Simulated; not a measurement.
# YbS2Rb, PBE +U: a self-consistent calculation at fixed positions

Program: an electronic-structure code (development build), plane waves with its own PAW datasets. The cell is strained, with displaced atoms. It was generated, and needn't be a real material.

## Input

Lengths are in Å, energies in eV and positions fractional. Keys for the starting density, mixing and convergence are left out.

```yaml
crystal:
  lattice:
    - [1.999181, 3.443708, -0.032488]
    - [-1.980541, 3.432946, -0.024337]
    - [-0.021677, -2.354467, 7.532817]
  atoms:
    - { symbol: Yb, position: [0.522858, 0.515185, 0.505569] }
    - { symbol: S, position: [0.196394, 0.256783, 0.687826] }
    - { symbol: S, position: [0.765438, 0.762333, 0.300239] }
    - { symbol: Rb, position: [0.023097, 0.998816, 0.001374] }
kpoints:
  mp_grid: { grid: [5, 5, 3], shift: [0.0, 0.0, 0.0] }
magnetization:
  spin_polarized: true
scf:
  occupations: { method: fermi_dirac }
hamiltonian:
  pseudopotentials: { kind: paw }
  xc: pbe
  hubbard:
    projectors: all-electron-ortho-atomic
    sites:
      - { species: Yb, l: f, u_eff: 4.66 }
      - { species: S, l: p, u_eff: 0.0 }
    v: [{ species: [Yb, S], l: [f, p], v: 0.45, r_cut: 3.009 }]
basis:
  ecutwfc: 420
```

## Result

- Free energy: -18872.0036 eV per cell, -4718.0009 eV per atom (its zero depends on the PAW datasets)
- Energy extrapolated to zero smearing: -18871.9849 eV per cell
- Valence electrons: 45
- k-points at the start of the run: 38
- Spin: collinear
- Total spin moment of the cell: about 0.9 μB

Electrons near each atom are the smooth valence density's integral over a sphere (radii in Å: Yb 1.40, S 1.32, Rb 1.40). The spheres may overlap, only waves up to 11 Å⁻¹ are summed, and the values aren't ionic charges. The spin moments are the program's own, from other spheres that don't overlap.

| Atom | Electrons | Spin moment, μB |
|---|---|---|
| Yb 1 | 21.97 | 0.76 |
| S 2 | 5.44 | 0.05 |
| S 3 | 5.37 | 0.07 |
| Rb 4 | 7.50 | 0.01 |

Long-wave Fourier components of the smooth valence density, as the integral over the cell of the density times exp(-iG·r), in electrons:

| h k l | d, Å | Re | Im |
|---|---|---|---|
| 0 0 1 | 7.513 | -18.2 | 0.55 |
| 0 0 2 | 3.756 | 17.9 | -1.79 |
| 1 1 -1 | 3.407 | -11.5 | 2.95 |
| 1 0 0 | 3.407 | -11.0 | 1.97 |
| 0 1 0 | 3.395 | -12.4 | 1.68 |
| 1 0 -1 | 3.312 | 15.5 | -3.05 |
| 0 1 -1 | 3.291 | 15.9 | -0.38 |
| 1 1 0 | 3.273 | 15.2 | -5.08 |
| 1 1 -2 | 2.957 | 24.7 | -3.29 |
| 1 0 1 | 2.928 | 24.1 | -2.76 |
| 0 1 1 | 2.928 | 24.8 | -2.19 |
| 1 0 -2 | 2.757 | -9.61 | 0.79 |
| 0 1 -2 | 2.739 | -8.89 | 0.09 |
| 1 1 1 | 2.712 | -8.72 | 3.88 |

This state isn't known to be the ground state.
